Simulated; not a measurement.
# Rb3GaO6, a composed functional: a self-consistent calculation at fixed positions

Program: an electronic-structure code (development build), plane waves with its own PAW datasets. The cell is a known structure type with other elements put in, at an estimated volume. It was generated, and needn't be a real material.

## Input

Lengths are in Å, energies in eV and positions fractional. Keys for the starting density, mixing and convergence are left out.

```yaml
crystal:
  lattice:
    - [0.0, 4.462918, 4.462918]
    - [4.462918, 0.0, 4.462918]
    - [4.462918, 4.462918, 0.0]
  atoms:
    - { symbol: Rb, position: [0.75, 0.75, 0.75] }
    - { symbol: Rb, position: [0.25, 0.25, 0.25] }
    - { symbol: Rb, position: [0.0, 0.0, 0.0] }
    - { symbol: Ga, position: [0.5, 0.5, 0.5] }
    - { symbol: O, position: [0.2965, 0.7035, 0.7035] }
    - { symbol: O, position: [0.7035, 0.2965, 0.7035] }
    - { symbol: O, position: [0.7035, 0.2965, 0.2965] }
    - { symbol: O, position: [0.2965, 0.7035, 0.2965] }
    - { symbol: O, position: [0.7035, 0.7035, 0.2965] }
    - { symbol: O, position: [0.2965, 0.2965, 0.7035] }
kpoints:
  mp_grid: { grid: [4, 4, 4], shift: [0.0, 0.0, 0.0] }
magnetization:
  spin_polarized: false
scf:
  occupations: { method: cold, width: 0.047 }
  lower_state_search: "off"
hamiltonian:
  pseudopotentials: { kind: paw }
  xc:
    exchange: { pbe: { weight: 1.0, kappa: 0.65, mu: 0.2367 } }
    correlation: { pbe: { weight: 1.0, beta: 0.0579 } }
basis:
  ecutwfc: 420
```

## Result

- Free energy: -17018.7450 eV per cell, -1701.8745 eV per atom (its zero depends on the PAW datasets)
- Energy extrapolated to zero smearing: -17018.7400 eV per cell
- Valence electrons: 76
- k-points at the start of the run: 8
- Spin: not polarised

Electrons near each atom are the smooth valence density's integral over a sphere (radii in Å: Rb 1.40, Ga 1.40, O 0.95). The spheres may overlap, only waves up to 11 Å⁻¹ are summed, and the values aren't ionic charges.

| Atom | Electrons |
|---|---|
| Rb 1 | 7.41 |
| Rb 2 | 7.41 |
| Rb 3 | 7.54 |
| Ga 4 | 14.71 |
| O 5 | 5.44 |
| O 6 | 5.44 |
| O 7 | 5.44 |
| O 8 | 5.44 |
| O 9 | 5.44 |
| O 10 | 5.44 |

Long-wave Fourier components of the smooth valence density, as its integral over the cell times exp(-iG·r), in electrons:

| h k l | d, Å | Re | Im |
|---|---|---|---|
| 0 0 1 | 5.153 | -13.9 | 0.00 |
| 0 1 0 | 5.153 | -13.9 | 0.00 |
| 1 0 0 | 5.153 | -13.9 | 0.00 |
| 1 1 1 | 5.153 | -13.9 | 0.00 |
| 0 1 1 | 4.463 | 16.9 | 0.00 |
| 1 0 1 | 4.463 | 16.9 | 0.00 |
| 1 1 0 | 4.463 | 16.9 | 0.00 |
| 0 1 -1 | 3.156 | 16.4 | 0.00 |
| 1 0 -1 | 3.156 | 16.4 | 0.00 |
| 1 1 2 | 3.156 | 16.4 | 0.00 |
| 1 -1 0 | 3.156 | 16.4 | 0.00 |
| 1 2 1 | 3.156 | 16.4 | 0.00 |
| 2 1 1 | 3.156 | 16.4 | 0.00 |
| 0 1 2 | 2.691 | -3.31 | 0.00 |

This state isn't known to be the ground state.
